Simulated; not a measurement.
# Sb3Li, a composed functional: a self-consistent calculation at fixed positions

Program: an electronic-structure code (development build), plane waves with its own PAW datasets. The cell is a known structure type with other elements put in, at an estimated volume, with no exact symmetry. It was generated, and needn't be a real material.

## Input

Lengths are in Å, energies in eV and positions fractional. Keys for the starting density, mixing and convergence are left out.

```yaml
crystal:
  lattice:
    - [-0.0071639, 3.60411083, 3.48550745]
    - [3.44128906, -0.00783204, 3.48617559]
    - [3.42526957, 3.58876048, 0.00818745]
  atoms:
    - { symbol: Sb, position: [0.00577, 0.002717, 0.004135] }
    - { symbol: Li, position: [0.500575, 0.522203, 0.49539] }
    - { symbol: Sb, position: [0.242547, 0.24547, 0.243723] }
    - { symbol: Sb, position: [0.761746, 0.752785, 0.734166] }
kpoints:
  mp_grid: { grid: [5, 5, 5], shift: [0.0, 0.0, 0.0] }
magnetization:
  spin_polarized: false
scf:
  occupations: { method: fermi_dirac }
  lower_state_search: "off"
hamiltonian:
  pseudopotentials: { kind: paw }
  xc: { exchange: { slater: 0.63, b88: 0.37 }, correlation: lyp }
basis:
  ecutwfc: 420
```

## Result

- Free energy: -19274.4874 eV per cell, -4818.6219 eV per atom (its zero depends on the PAW datasets)
- Energy extrapolated to zero smearing: -19274.4526 eV per cell
- Valence electrons: 48
- k-points at the start of the run: 63
- Spin: not polarised

Electrons near each atom are the smooth valence density's integral over a sphere (radii in Å: Sb 1.40, Li 1.40). The spheres may overlap, only waves up to 11 Å⁻¹ are summed, and the values aren't ionic charges.

| Atom | Electrons |
|---|---|
| Sb 1 | 13.15 |
| Li 2 | 2.67 |
| Sb 3 | 13.16 |
| Sb 4 | 13.16 |

Long-wave Fourier components of the smooth valence density, as its integral over the cell times exp(-iG·r), in electrons:

| h k l | d, Å | Re | Im |
|---|---|---|---|
| 0 1 0 | 4.056 | 9.27 | 0.13 |
| 1 0 0 | 4.054 | 10.1 | -0.40 |
| 1 1 1 | 4.044 | 7.55 | -0.66 |
| 0 0 1 | 4.031 | 8.06 | -0.38 |
| 1 0 1 | 3.600 | -8.16 | -1.72 |
| 1 1 0 | 3.482 | -7.96 | -0.66 |
| 0 1 1 | 3.437 | -7.90 | -2.13 |
| 2 1 1 | 2.506 | 24.0 | -0.35 |
| 0 1 -1 | 2.500 | 24.0 | -1.17 |
| 1 -1 0 | 2.494 | 24.0 | -0.20 |
| 1 1 2 | 2.478 | 23.7 | 1.01 |
| 1 2 1 | 2.449 | 23.5 | -0.14 |
| 1 0 -1 | 2.443 | 23.5 | -1.33 |
| 2 0 1 | 2.159 | 3.69 | -0.71 |

This state isn't known to be the ground state.
